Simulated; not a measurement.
# Sb2Ag2Mg2, a composed functional: a self-consistent calculation at fixed positions

Program: an electronic-structure code (development build), plane waves with its own PAW datasets. The cell is strained, with displaced atoms. It was generated, and needn't be a real material.

## Input

Lengths are in Å, energies in eV and positions fractional. Keys for the starting density, mixing and convergence are left out.

```yaml
crystal:
  lattice:
    - [4.306363, 0.052626, -0.100903]
    - [0.052626, 4.371168, -0.073774]
    - [-0.157284, -0.114996, 6.719339]
  atoms:
    - { symbol: Sb, position: [0.203897, 0.241132, 0.719738] }
    - { symbol: Sb, position: [0.793068, 0.766888, 0.24647] }
    - { symbol: Ag, position: [0.730203, 0.320732, 0.996874] }
    - { symbol: Ag, position: [0.229137, 0.803012, 0.045958] }
    - { symbol: Mg, position: [0.276983, 0.224358, 0.389219] }
    - { symbol: Mg, position: [0.810169, 0.743349, 0.670673] }
kpoints:
  mp_grid: { grid: [3, 3, 2], shift: [0, 0, 0] }
magnetization:
  spin_polarized: false
scf:
  occupations: { method: fermi_dirac }
hamiltonian:
  pseudopotentials: { kind: paw }
  xc: { exchange: pbe, correlation: pbe, exx: { coeff: 0.316 } }
basis:
  ecutwfc: 420
```

## Result

The hybrid ran on the mesh above. Its free energy and density were then corrected to a 4×4×3 mesh, by adding the change that a PBE run showed between the two meshes.

- Free energy: -32013.5522 eV per cell, -5335.5920 eV per atom (its zero depends on the PAW datasets)
- Valence electrons: 88
- k-points at the start of the run: 10
- Spin: not polarised

Electrons near each atom are the smooth valence density's integral over a sphere (radii in Å: Sb 1.40, Ag 1.40, Mg 1.40). The spheres may overlap, only waves up to 11 Å⁻¹ are summed, and the values aren't ionic charges.

| Atom | Electrons |
|---|---|
| Sb 1 | 13.44 |
| Sb 2 | 13.48 |
| Ag 3 | 18.21 |
| Ag 4 | 18.32 |
| Mg 5 | 9.11 |
| Mg 6 | 8.87 |

Long-wave Fourier components of the smooth valence density, as the integral over the cell of the density times exp(-iG·r), in electrons:

| h k l | d, Å | Re | Im |
|---|---|---|---|
| 0 0 1 | 6.711 | 20.5 | -2.69 |
| 0 1 0 | 4.368 | 1.25 | 0.67 |
| 1 0 0 | 4.302 | 8.10 | -0.41 |
| 0 1 -1 | 3.718 | -15.9 | 7.53 |
| 1 0 -1 | 3.700 | -5.40 | 2.21 |
| 0 1 1 | 3.607 | 10.4 | 1.26 |
| 1 0 1 | 3.548 | 3.32 | 7.92 |
| 0 0 2 | 3.356 | 3.60 | -10.0 |
| 1 1 0 | 3.101 | -6.03 | -4.01 |
| 1 -1 0 | 3.030 | 8.59 | -17.3 |
| 1 1 -1 | 2.878 | 29.7 | -2.27 |
| 1 -1 -1 | 2.772 | -25.9 | -12.8 |
| 1 1 1 | 2.756 | 35.2 | -10.8 |
| 1 -1 1 | 2.752 | -32.9 | -4.94 |

This state isn't known to be the ground state.
